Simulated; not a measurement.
# B2RhFe2Li2P2, PBE: a self-consistent calculation at fixed positions

Program: an electronic-structure code (development build), plane waves with its own PAW datasets. The cell is a stack of two films. It was generated, and needn't be a real material.

## Input

Lengths are in Å, energies in eV and positions fractional. Keys for the starting density, mixing and convergence are left out.

```yaml
crystal:
  lattice:
    - [3.302765, 0.119072, 0.136839]
    - [0.125472, 3.433979, 0.015069]
    - [0.407815, 0.042618, 9.990433]
  atoms:
    - { symbol: B, position: [0.704965, 0.467245, 0.111704] }
    - { symbol: B, position: [0.249468, 0.42516, 0.030666] }
    - { symbol: Rh, position: [0.191025, 0.908962, 0.185863] }
    - { symbol: Fe, position: [0.621498, 0.794548, 0.607703] }
    - { symbol: Fe, position: [0.067874, 0.327036, 0.610354] }
    - { symbol: Li, position: [0.097672, 0.813808, 0.443404] }
    - { symbol: Li, position: [0.518654, 0.307554, 0.784812] }
    - { symbol: P, position: [0.086297, 0.844564, 0.788058] }
    - { symbol: P, position: [0.597763, 0.327228, 0.441262] }
kpoints:
  mp_grid: { grid: [6, 5, 2], shift: [0.5, 0.5, 0.0] }
magnetization:
  spin_polarized: false
scf:
  occupations: { method: fermi_dirac }
  lower_state_search: "off"
hamiltonian:
  pseudopotentials: { kind: paw }
  xc: pbe
basis:
  ecutwfc: 420
```

## Result

- Free energy: -17594.0070 eV per cell, -1954.8897 eV per atom (its zero depends on the PAW datasets)
- Energy extrapolated to zero smearing: -17593.8670 eV per cell
- Valence electrons: 71
- k-points at the start of the run: 30
- Spin: not polarised

Electrons near each atom are the smooth valence density's integral over a sphere (radii in Å: B 1.15, Rh 1.40, Fe 1.40, Li 1.40, P 1.39). The spheres may overlap, only waves up to 11 Å⁻¹ are summed, and the values aren't ionic charges.

| Atom | Electrons |
|---|---|
| B 1 | 2.65 |
| B 2 | 2.64 |
| Rh 3 | 16.07 |
| Fe 4 | 16.47 |
| Fe 5 | 16.48 |
| Li 6 | 3.88 |
| Li 7 | 3.72 |
| P 8 | 4.59 |
| P 9 | 4.73 |

Long-wave Fourier components of the smooth valence density, as its integral over the cell times exp(-iG·r), in electrons:

| h k l | d, Å | Re | Im |
|---|---|---|---|
| 0 0 1 | 9.965 | -17.9 | 6.86 |
| 0 0 2 | 4.982 | -2.60 | -34.2 |
| 0 1 0 | 3.427 | 4.92 | 6.16 |
| 0 0 3 | 3.322 | -3.57 | 16.4 |
| 1 0 0 | 3.288 | 5.67 | -8.14 |
| 0 1 1 | 3.245 | 8.47 | -7.88 |
| 0 1 -1 | 3.237 | -1.72 | 9.26 |
| 1 0 1 | 3.201 | -10.5 | -9.41 |
| 1 0 -1 | 3.049 | 9.44 | -4.74 |
| 1 0 2 | 2.854 | -4.66 | 2.44 |
| 0 1 2 | 2.829 | -3.22 | -5.58 |
| 0 1 -2 | 2.818 | -11.7 | -0.67 |
| 1 0 -2 | 2.647 | 1.31 | 10.5 |
| 0 0 4 | 2.491 | -17.0 | 0.59 |

This state isn't known to be the ground state.
